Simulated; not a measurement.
# Te2Au2Pb2, PBE: a self-consistent calculation at fixed positions

Program: an electronic-structure code (development build), plane waves with its own PAW datasets. The cell is a known structure type with other elements put in, then strained and with its atoms displaced. It was generated, and needn't be a real material.

## Input

Lengths are in Å, energies in eV and positions fractional. Keys for the starting density, mixing and convergence are left out.

```yaml
crystal:
  lattice:
    - [4.584946, 0.037331, -0.000766]
    - [-2.260143, 4.026569, -0.030277]
    - [-0.001423, -0.065759, 8.527327]
  atoms:
    - { symbol: Te, position: [0.309378, 0.657975, 0.730086] }
    - { symbol: Te, position: [0.722045, 0.361834, 0.246522] }
    - { symbol: Au, position: [0.359228, 0.712586, 0.276219] }
    - { symbol: Au, position: [0.706589, 0.192759, 0.733877] }
    - { symbol: Pb, position: [0.994364, 0.01856, 0.983415] }
    - { symbol: Pb, position: [0.048375, 0.063933, 0.474785] }
kpoints:
  mp_grid: { grid: [5, 5, 2], shift: [0.0, 0.5, 0.5] }
magnetization:
  spin_polarized: false
scf:
  occupations: { method: fermi_dirac }
  lower_state_search: "off"
hamiltonian:
  pseudopotentials: { kind: paw }
  xc: pbe
basis:
  ecutwfc: 420
```

## Result

- Free energy: -64069.5049 eV per cell, -10678.2508 eV per atom (its zero depends on the PAW datasets)
- Energy extrapolated to zero smearing: -64069.4571 eV per cell
- Valence electrons: 98
- k-points at the start of the run: 25
- Spin: not polarised

Electrons near each atom are the smooth valence density's integral over a sphere (radii in Å: Te 1.40, Au 1.40, Pb 1.40). The spheres may overlap, only waves up to 11 Å⁻¹ are summed, and the values aren't ionic charges.

| Atom | Electrons |
|---|---|
| Te 1 | 14.48 |
| Te 2 | 14.21 |
| Au 3 | 17.95 |
| Au 4 | 18.22 |
| Pb 5 | 11.91 |
| Pb 6 | 11.97 |

Long-wave Fourier components of the smooth valence density, as its integral over the cell times exp(-iG·r), in electrons:

| h k l | d, Å | Re | Im |
|---|---|---|---|
| 0 0 1 | 8.527 | -6.15 | -0.65 |
| 0 0 2 | 4.263 | -32.8 | 3.46 |
| 0 1 0 | 4.045 | 6.14 | -3.42 |
| 1 0 0 | 4.016 | -0.62 | 0.77 |
| 1 -1 0 | 3.961 | -18.0 | 15.4 |
| 0 1 -1 | 3.676 | -6.56 | -8.46 |
| 1 0 -1 | 3.644 | 5.69 | 2.45 |
| 0 1 1 | 3.633 | 9.12 | 8.78 |
| 1 0 1 | 3.623 | -0.33 | 7.20 |
| 1 -1 1 | 3.603 | -4.35 | -7.77 |
| 1 -1 -1 | 3.582 | 10.9 | 2.37 |
| 0 1 -2 | 2.957 | 26.0 | -7.49 |
| 1 0 -2 | 2.935 | 24.4 | -7.80 |
| 1 -1 2 | 2.913 | 40.7 | -2.73 |

This state isn't known to be the ground state.
